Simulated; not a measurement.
# Tl2P2O10, a composed functional: a self-consistent calculation at fixed positions

Program: an electronic-structure code (development build), plane waves with its own PAW datasets. The cell is a known structure type with other elements put in, at an estimated volume. It was generated, and needn't be a real material.

## Input

Lengths are in Å, energies in eV and positions fractional. Keys for the starting density, mixing and convergence are left out.

```yaml
crystal:
  lattice:
    - [6.783301, 0.0, 0.0]
    - [0.0, 6.783301, 0.0]
    - [0.0, 0.0, 4.356334]
  atoms:
    - { symbol: Tl, position: [0.25, 0.25, 0.7826] }
    - { symbol: Tl, position: [0.75, 0.75, 0.2174] }
    - { symbol: P, position: [0.25, 0.75, 0.5] }
    - { symbol: P, position: [0.75, 0.25, 0.5] }
    - { symbol: O, position: [0.25, 0.25, 0.2074] }
    - { symbol: O, position: [0.75, 0.75, 0.7926] }
    - { symbol: O, position: [0.7422, 0.4453, 0.2865] }
    - { symbol: O, position: [0.0547, 0.7422, 0.2865] }
    - { symbol: O, position: [0.7578, 0.0547, 0.2865] }
    - { symbol: O, position: [0.4453, 0.7578, 0.2865] }
    - { symbol: O, position: [0.2578, 0.5547, 0.7135] }
    - { symbol: O, position: [0.9453, 0.2578, 0.7135] }
    - { symbol: O, position: [0.2422, 0.9453, 0.7135] }
    - { symbol: O, position: [0.5547, 0.2422, 0.7135] }
kpoints:
  mp_grid: { grid: [3, 3, 4], shift: [0.0, 0.0, 0.0] }
magnetization:
  spin_polarized: false
scf:
  occupations: { method: fermi_dirac, width: 0.1345 }
  lower_state_search: "off"
hamiltonian:
  pseudopotentials: { kind: paw }
  xc: { exchange: b88, correlation: pbe }
basis:
  ecutwfc: 420
```

## Result

- Free energy: -30161.3794 eV per cell, -2154.3842 eV per atom (its zero depends on the PAW datasets)
- Energy extrapolated to zero smearing: -30160.8549 eV per cell
- Valence electrons: 96
- k-points at the start of the run: 9
- Spin: not polarised

Electrons near each atom are the smooth valence density's integral over a sphere (radii in Å: Tl 1.40, P 1.39, O 0.95). The spheres may overlap, only waves up to 11 Å⁻¹ are summed, and the values aren't ionic charges.

| Atom | Electrons |
|---|---|
| Tl 1 | 11.81 |
| Tl 2 | 11.81 |
| P 3 | 8.09 |
| P 4 | 8.09 |
| O 5 | 5.53 |
| O 6 | 5.53 |
| O 7 | 5.75 |
| O 8 | 5.75 |
| O 9 | 5.75 |
| O 10 | 5.75 |
| O 11 | 5.75 |
| O 12 | 5.75 |
| O 13 | 5.75 |
| O 14 | 5.75 |

Long-wave Fourier components of the smooth valence density, as its integral over the cell times exp(-iG·r), in electrons:

| h k l | d, Å | Re | Im |
|---|---|---|---|
| 1 1 0 | 4.796 | -9.47 | 0.00 |
| 1 -1 0 | 4.796 | 9.47 | 0.00 |
| 0 0 1 | 4.356 | -8.43 | 0.00 |
| 0 1 1 | 3.666 | 19.1 | 0.00 |
| 0 1 -1 | 3.666 | -19.1 | 0.00 |
| 1 0 1 | 3.666 | 19.1 | 0.00 |
| 1 0 -1 | 3.666 | -19.1 | 0.00 |
| 0 2 0 | 3.392 | -32.6 | 0.00 |
| 2 0 0 | 3.392 | -32.6 | 0.00 |
| 1 1 1 | 3.225 | -11.6 | 0.00 |
| 1 1 -1 | 3.225 | -11.6 | 0.00 |
| 1 -1 1 | 3.225 | 11.6 | 0.00 |
| 1 -1 -1 | 3.225 | 11.6 | 0.00 |
| 0 2 1 | 2.676 | -1.62 | 0.00 |

This state isn't known to be the ground state.
